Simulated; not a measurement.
# Li4Co2Sn2S8, PBE: a self-consistent calculation at fixed positions

Program: an electronic-structure code (development build), plane waves with its own PAW datasets. The cell matches entry 4342512 of the Crystallography Open Database, at 1.037 times its volume per atom.

## Input

Lengths are in Å, energies in eV and positions fractional. Keys for the starting density, mixing and convergence are left out.

```yaml
crystal:
  lattice:
    - [6.420621, 0.0, 0.0]
    - [0.0, 6.8004, 0.0]
    - [0.00168, 0.0, 8.037315]
  atoms:
    - { symbol: Li, position: [0.296, 0.1626, 0.447] }
    - { symbol: Li, position: [0.796, 0.8374, 0.947] }
    - { symbol: Li, position: [0.308, 0.66, 0.207] }
    - { symbol: Li, position: [0.808, 0.34, 0.707] }
    - { symbol: Co, position: [0.7995, 0.32729, 0.2065] }
    - { symbol: Co, position: [0.2995, 0.67271, 0.7065] }
    - { symbol: Sn, position: [0.29901, 0.17253, 0.95221] }
    - { symbol: Sn, position: [0.79901, 0.82747, 0.45221] }
    - { symbol: S, position: [0.4287, 0.3297, 0.1985] }
    - { symbol: S, position: [0.9287, 0.6703, 0.6985] }
    - { symbol: S, position: [0.9231, 0.183, 0.9564] }
    - { symbol: S, position: [0.4231, 0.817, 0.4564] }
    - { symbol: S, position: [0.4177, 0.837, 0.9502] }
    - { symbol: S, position: [0.9177, 0.163, 0.4502] }
    - { symbol: S, position: [0.424, 0.342, 0.7082] }
    - { symbol: S, position: [0.924, 0.658, 0.2082] }
kpoints:
  mp_grid: { grid: [3, 3, 3], shift: [0.0, 0.0, 0.5] }
magnetization:
  spin_polarized: false
scf:
  occupations: { method: fermi_dirac }
  lower_state_search: "off"
hamiltonian:
  pseudopotentials: { kind: paw }
  xc: pbe
basis:
  ecutwfc: 420
```

## Result

- Free energy: -30345.0512 eV per cell, -1896.5657 eV per atom (its zero depends on the PAW datasets)
- Energy extrapolated to zero smearing: -30344.6765 eV per cell
- Valence electrons: 122
- k-points at the start of the run: 10
- Spin: not polarised

Electrons near each atom are the smooth valence density's integral over a sphere (radii in Å: Li 1.40, Co 1.39, Sn 1.40, S 1.32). The spheres may overlap, only waves up to 11 Å⁻¹ are summed, and the values aren't ionic charges.

| Atom | Electrons |
|---|---|
| Li 1 | 2.76 |
| Li 2 | 2.76 |
| Li 3 | 2.86 |
| Li 4 | 2.86 |
| Co 5 | 16.34 |
| Co 6 | 16.34 |
| Sn 7 | 12.38 |
| Sn 8 | 12.38 |
| S 9 | 5.36 |
| S 10 | 5.36 |
| S 11 | 5.35 |
| S 12 | 5.35 |
| S 13 | 5.35 |
| S 14 | 5.35 |
| S 15 | 5.33 |
| S 16 | 5.33 |

Long-wave Fourier components of the smooth valence density, as its integral over the cell times exp(-iG·r), in electrons:

| h k l | d, Å | Re | Im |
|---|---|---|---|
| 0 1 0 | 6.800 | -4.47 | 0.00 |
| 0 1 1 | 5.191 | -17.7 | -22.3 |
| 0 1 -1 | 5.191 | 17.7 | -22.3 |
| 1 0 1 | 5.017 | 25.1 | -18.7 |
| 1 0 -1 | 5.016 | -31.9 | -0.60 |
| 1 1 0 | 4.669 | 7.40 | -2.68 |
| 1 -1 0 | 4.669 | -7.40 | 2.68 |
| 1 1 1 | 4.037 | -11.6 | -7.11 |
| 1 -1 1 | 4.037 | -11.6 | -7.11 |
| 1 1 -1 | 4.037 | 4.82 | -12.3 |
| 1 -1 -1 | 4.037 | 4.82 | -12.3 |
| 0 0 2 | 4.019 | -8.19 | -3.08 |
| 0 1 2 | 3.460 | 31.7 | 20.7 |
| 0 1 -2 | 3.460 | 31.7 | -20.7 |

This state isn't known to be the ground state.
